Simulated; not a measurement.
# B2Na2P4K4, LDA: a self-consistent calculation at fixed positions

Program: an electronic-structure code (development build), plane waves with its own PAW datasets. The cell matches entry 8103457 of the Crystallography Open Database, at 1.036 times its volume per atom.

## Input

Lengths are in Å, energies in eV and positions fractional. Keys for the starting density, mixing and convergence are left out.

```yaml
crystal:
  lattice:
    - [0.0, 5.062925, 0.0]
    - [6.355802, -2.531463, 0.0]
    - [-0.064533, 2.531463, -10.495316]
  atoms:
    - { symbol: B, position: [0.5, 0.0, 0.0] }
    - { symbol: Na, position: [0.29713, 0.46063, 0.86637] }
    - { symbol: Na, position: [0.70287, 0.53937, 0.13363] }
    - { symbol: P, position: [0.46684, 0.30779, 0.37411] }
    - { symbol: P, position: [0.53316, 0.69221, 0.62589] }
    - { symbol: K, position: [0.01732, 0.8547, 0.82006] }
    - { symbol: K, position: [0.98268, 0.1453, 0.17994] }
    - { symbol: B, position: [0.5, 0.5, 0.5] }
    - { symbol: P, position: [0.33593, 0.76023, 0.08837] }
    - { symbol: P, position: [0.66407, 0.23977, 0.91163] }
    - { symbol: K, position: [0.17723, 0.7629, 0.40844] }
    - { symbol: K, position: [0.82277, 0.2371, 0.59156] }
kpoints:
  mp_grid: { grid: [4, 3, 2], shift: [0.0, 0.5, 0.5] }
magnetization:
  spin_polarized: false
scf:
  occupations: { method: gaussian, width: 0.0198 }
  lower_state_search: "off"
hamiltonian:
  pseudopotentials: { kind: paw }
  xc: lda
basis:
  ecutwfc: 420
```

## Result

- Free energy: -12125.8650 eV per cell, -1010.4888 eV per atom (its zero depends on the PAW datasets)
- Energy extrapolated to zero smearing: -12125.8650 eV per cell
- Valence electrons: 80
- k-points at the start of the run: 12
- Spin: not polarised

Electrons near each atom are the smooth valence density's integral over a sphere (radii in Å: B 1.15, Na 1.40, P 1.39, K 1.40). The spheres may overlap, only waves up to 11 Å⁻¹ are summed, and the values aren't ionic charges.

| Atom | Electrons |
|---|---|
| B 1 | 3.00 |
| Na 2 | 8.28 |
| Na 3 | 8.28 |
| P 4 | 4.62 |
| P 5 | 4.62 |
| K 6 | 7.81 |
| K 7 | 7.81 |
| B 8 | 3.00 |
| P 9 | 4.64 |
| P 10 | 4.64 |
| K 11 | 7.82 |
| K 12 | 7.82 |

Long-wave Fourier components of the smooth valence density, as the integral over the cell of the density times exp(-iG·r), in electrons:

| h k l | d, Å | Re | Im |
|---|---|---|---|
| 0 0 1 | 10.495 | 5.95 | 0.00 |
| 0 1 0 | 6.356 | -7.82 | 0.00 |
| 0 1 -1 | 5.451 | 0.35 | 0.00 |
| 0 1 1 | 5.422 | -1.13 | 0.00 |
| 0 0 2 | 5.248 | 3.03 | 0.00 |
| 1 0 0 | 4.592 | 0.26 | 0.00 |
| 1 -1 1 | 4.592 | 0.26 | 0.00 |
| 1 0 1 | 4.588 | 0.94 | 0.00 |
| 1 -1 0 | 4.588 | 0.93 | 0.00 |
| 0 1 -2 | 4.059 | 1.67 | 0.00 |
| 0 1 2 | 4.034 | -7.08 | 0.00 |
| 1 0 -1 | 3.908 | -2.91 | 0.00 |
| 1 -1 2 | 3.908 | -2.91 | 0.00 |
| 1 0 2 | 3.899 | 11.8 | 0.00 |

This state isn't known to be the ground state.
